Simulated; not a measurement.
# Gd2Cu2, r2SCAN: a self-consistent calculation at fixed positions

Program: an electronic-structure code (development build), plane waves with its own PAW datasets. The cell matches entry 2310294 of the Crystallography Open Database, at 0.977 times its volume per atom.

## Input

Lengths are in Å, energies in eV and positions fractional. Keys for the starting density, mixing and convergence are left out.

```yaml
crystal:
  lattice:
    - [3.4752039, 3.4752039, 0.0]
    - [0.0, 3.4752039, 3.4752039]
    - [3.4752039, 0.0, 3.4752039]
  atoms:
    - { symbol: Gd, position: [0.25, 0.25, 0.25], spin: 7.0 }
    - { symbol: Gd, position: [0.75, 0.75, 0.75], spin: 7.0 }
    - { symbol: Cu, position: [0.0, 0.0, 0.0], spin: 1.0 }
    - { symbol: Cu, position: [0.5, 0.5, 0.5], spin: 1.0 }
kpoints:
  mp_grid: { grid: [5, 5, 5], shift: [0.0, 0.0, 0.0] }
magnetization:
  spin_polarized: true
scf:
  occupations: { method: fermi_dirac, width: 0.0744 }
hamiltonian:
  pseudopotentials: { kind: paw }
  xc: r2scan
basis:
  ecutwfc: 500
```

## Result

- Free energy: -31955.5445 eV per cell, -7988.8861 eV per atom (its zero depends on the PAW datasets)
- Energy extrapolated to zero smearing: -31955.5099 eV per cell
- Valence electrons: 74
- k-points at the start of the run: 10
- Spin: collinear
- Total spin moment of the cell: about 14.8 μB

Electrons near each atom are the smooth valence density's integral over a sphere (radii in Å: Gd 1.40, Cu 1.40). The spheres may overlap, only waves up to 11 Å⁻¹ are summed, and the values aren't ionic charges. The spin moments are the program's own, from other spheres that don't overlap.

| Atom | Electrons | Spin moment, μB |
|---|---|---|
| Gd 1 | 15.66 | 7.14 |
| Gd 2 | 15.66 | 7.14 |
| Cu 3 | 18.52 | 0.02 |
| Cu 4 | 18.52 | 0.02 |

Long-wave Fourier components of the smooth valence density, as its integral over the cell times exp(-iG·r), in electrons:

| h k l | d, Å | Re | Im |
|---|---|---|---|
| 0 1 1 | 3.475 | 7.81 | 0.00 |
| 1 0 1 | 3.475 | 7.81 | 0.00 |
| 1 1 0 | 3.475 | 7.81 | 0.00 |
| 0 1 -1 | 2.457 | 43.2 | 0.00 |
| 1 0 -1 | 2.457 | 43.2 | 0.00 |
| 1 1 2 | 2.457 | 43.2 | 0.00 |
| 1 2 1 | 2.457 | 43.2 | 0.00 |
| 1 -1 0 | 2.457 | 43.2 | 0.00 |
| 2 1 1 | 2.457 | 43.2 | 0.00 |
| 0 0 2 | 2.006 | 9.44 | 0.00 |
| 0 2 0 | 2.006 | 9.44 | 0.00 |
| 2 0 0 | 2.006 | 9.44 | 0.00 |
| 2 2 2 | 2.006 | 9.44 | 0.00 |
| 0 2 2 | 1.738 | 30.2 | 0.00 |

This state isn't known to be the ground state.
